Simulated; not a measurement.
# BiK2Sb2, a composed functional: a self-consistent calculation at fixed positions

Program: an electronic-structure code (development build), plane waves with its own PAW datasets. The cell is a known structure type with other elements put in, then strained and with its atoms displaced. It was generated, and needn't be a real material.

## Input

Lengths are in Å, energies in eV and positions fractional. Keys for the starting density, mixing and convergence are left out.

```yaml
crystal:
  lattice:
    - [-2.337778, 3.728974, 4.61065]
    - [4.704664, -0.007956, 0.020299]
    - [2.325042, 3.743403, -4.628033]
  atoms:
    - { symbol: Bi, position: [0.989843, 0.019365, 0.989137] }
    - { symbol: K, position: [0.727223, 0.279904, 0.301821] }
    - { symbol: K, position: [0.262452, 0.817644, 0.729393] }
    - { symbol: Sb, position: [0.69866, 0.533665, 0.697217] }
    - { symbol: Sb, position: [0.28101, 0.487487, 0.286806] }
kpoints:
  mp_grid: { grid: [3, 4, 3], shift: [0.5, 0.5, 0.0] }
magnetization:
  spin_polarized: false
scf:
  occupations: { method: methfessel_paxton, width: 0.0432 }
  lower_state_search: "off"
hamiltonian:
  pseudopotentials: { kind: paw }
  xc:
    exchange: { pbe: { weight: 1.0, kappa: 0.802, mu: 0.1344 } }
    correlation: pbesol
basis:
  ecutwfc: 420
```

## Result

- Free energy: -28137.1855 eV per cell, -5627.4371 eV per atom (its zero depends on the PAW datasets)
- Energy extrapolated to zero smearing: -28137.1852 eV per cell
- Valence electrons: 63
- k-points at the start of the run: 18
- Spin: not polarised

Electrons near each atom are the smooth valence density's integral over a sphere (radii in Å: Bi 1.40, K 1.40, Sb 1.40). The spheres may overlap, only waves up to 11 Å⁻¹ are summed, and the values aren't ionic charges.

| Atom | Electrons |
|---|---|
| Bi 1 | 12.79 |
| K 2 | 7.90 |
| K 3 | 7.91 |
| Sb 4 | 13.06 |
| Sb 5 | 13.06 |

Long-wave Fourier components of the smooth valence density, as its integral over the cell times exp(-iG·r), in electrons:

| h k l | d, Å | Re | Im |
|---|---|---|---|
| 0 0 1 | 5.828 | 1.92 | 0.81 |
| 1 0 0 | 5.801 | 4.17 | 0.32 |
| 1 0 -1 | 4.629 | 21.7 | -1.39 |
| 0 1 0 | 4.209 | -10.2 | -0.27 |
| 1 -1 -1 | 4.179 | -9.13 | 0.64 |
| 1 -1 0 | 3.987 | 6.76 | -1.15 |
| 0 1 1 | 3.975 | 1.77 | 4.27 |
| 1 0 1 | 3.736 | 3.49 | -1.56 |
| 0 1 -1 | 3.036 | 24.5 | -4.33 |
| 1 1 0 | 3.023 | 19.4 | -3.12 |
| 1 -1 -2 | 3.009 | 18.5 | 5.09 |
| 2 -1 -1 | 3.006 | 22.7 | 6.64 |
| 0 0 2 | 2.914 | -15.7 | 1.27 |
| 2 0 0 | 2.901 | -16.8 | -1.57 |

This state isn't known to be the ground state.
